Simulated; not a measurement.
# P4C2Si2, r2SCAN: a self-consistent calculation at fixed positions

Program: an electronic-structure code (development build), plane waves with its own PAW datasets. The cell is a known structure type with other elements put in, at an estimated volume, with no exact symmetry. It was generated, and needn't be a real material.

## Input

Lengths are in Å, energies in eV and positions fractional. Keys for the starting density, mixing and convergence are left out.

```yaml
crystal:
  lattice:
    - [0.06885772, 5.67477567, -0.05081664]
    - [5.65817349, 0.06885772, -0.00825537]
    - [2.8707985, 2.91665114, -5.05676437]
  atoms:
    - { symbol: P, position: [0.436894, 0.42036, 0.659666] }
    - { symbol: P, position: [0.642026, 0.083402, 0.243165] }
    - { symbol: P, position: [0.870264, 0.907794, 0.737044] }
    - { symbol: P, position: [0.178981, 0.598555, 0.25689] }
    - { symbol: C, position: [0.535416, 0.526689, 0.963646] }
    - { symbol: C, position: [0.264937, 0.749948, 0.488563] }
    - { symbol: Si, position: [0.989388, 0.991836, 0.99098] }
    - { symbol: Si, position: [0.788177, 0.234762, 0.509304] }
kpoints:
  mp_grid: { grid: [4, 4, 4], shift: [0.5, 0.0, 0.0] }
magnetization:
  spin_polarized: false
scf:
  occupations: { method: fermi_dirac, width: 0.042 }
  lower_state_search: "off"
hamiltonian:
  pseudopotentials: { kind: paw }
  xc: r2scan
basis:
  ecutwfc: 500
```

## Result

- Free energy: -4807.1847 eV per cell, -600.8981 eV per atom (its zero depends on the PAW datasets)
- Energy extrapolated to zero smearing: -4807.1767 eV per cell
- Valence electrons: 36
- k-points at the start of the run: 32
- Spin: not polarised

Electrons near each atom are the smooth valence density's integral over a sphere (radii in Å: P 1.39, C 1.06, Si 1.40). The spheres may overlap, only waves up to 11 Å⁻¹ are summed, and the values aren't ionic charges.

| Atom | Electrons |
|---|---|
| P 1 | 4.32 |
| P 2 | 4.41 |
| P 3 | 4.75 |
| P 4 | 4.28 |
| C 5 | 3.14 |
| C 6 | 3.25 |
| Si 7 | 3.33 |
| Si 8 | 3.70 |

Long-wave Fourier components of the smooth valence density, as its integral over the cell times exp(-iG·r), in electrons:

| h k l | d, Å | Re | Im |
|---|---|---|---|
| 0 0 1 | 5.027 | -2.18 | 0.31 |
| 1 0 1 | 4.979 | -1.95 | 2.28 |
| 0 1 1 | 4.936 | 0.69 | -0.08 |
| 0 1 0 | 4.925 | -0.43 | 1.89 |
| 1 0 0 | 4.903 | -1.91 | 0.82 |
| 1 1 1 | 4.055 | -0.17 | 0.88 |
| 1 -1 0 | 3.958 | 0.56 | 3.37 |
| 1 1 2 | 3.179 | 7.79 | -7.23 |
| 1 1 0 | 3.134 | 8.34 | 6.02 |
| 1 -1 1 | 3.126 | 6.79 | 6.78 |
| 1 -1 -1 | 3.094 | 4.20 | -7.88 |
| 1 0 2 | 2.908 | -1.02 | -1.07 |
| 0 1 2 | 2.886 | -2.96 | 0.78 |
| 0 1 -1 | 2.880 | -0.57 | -0.28 |

This state isn't known to be the ground state.
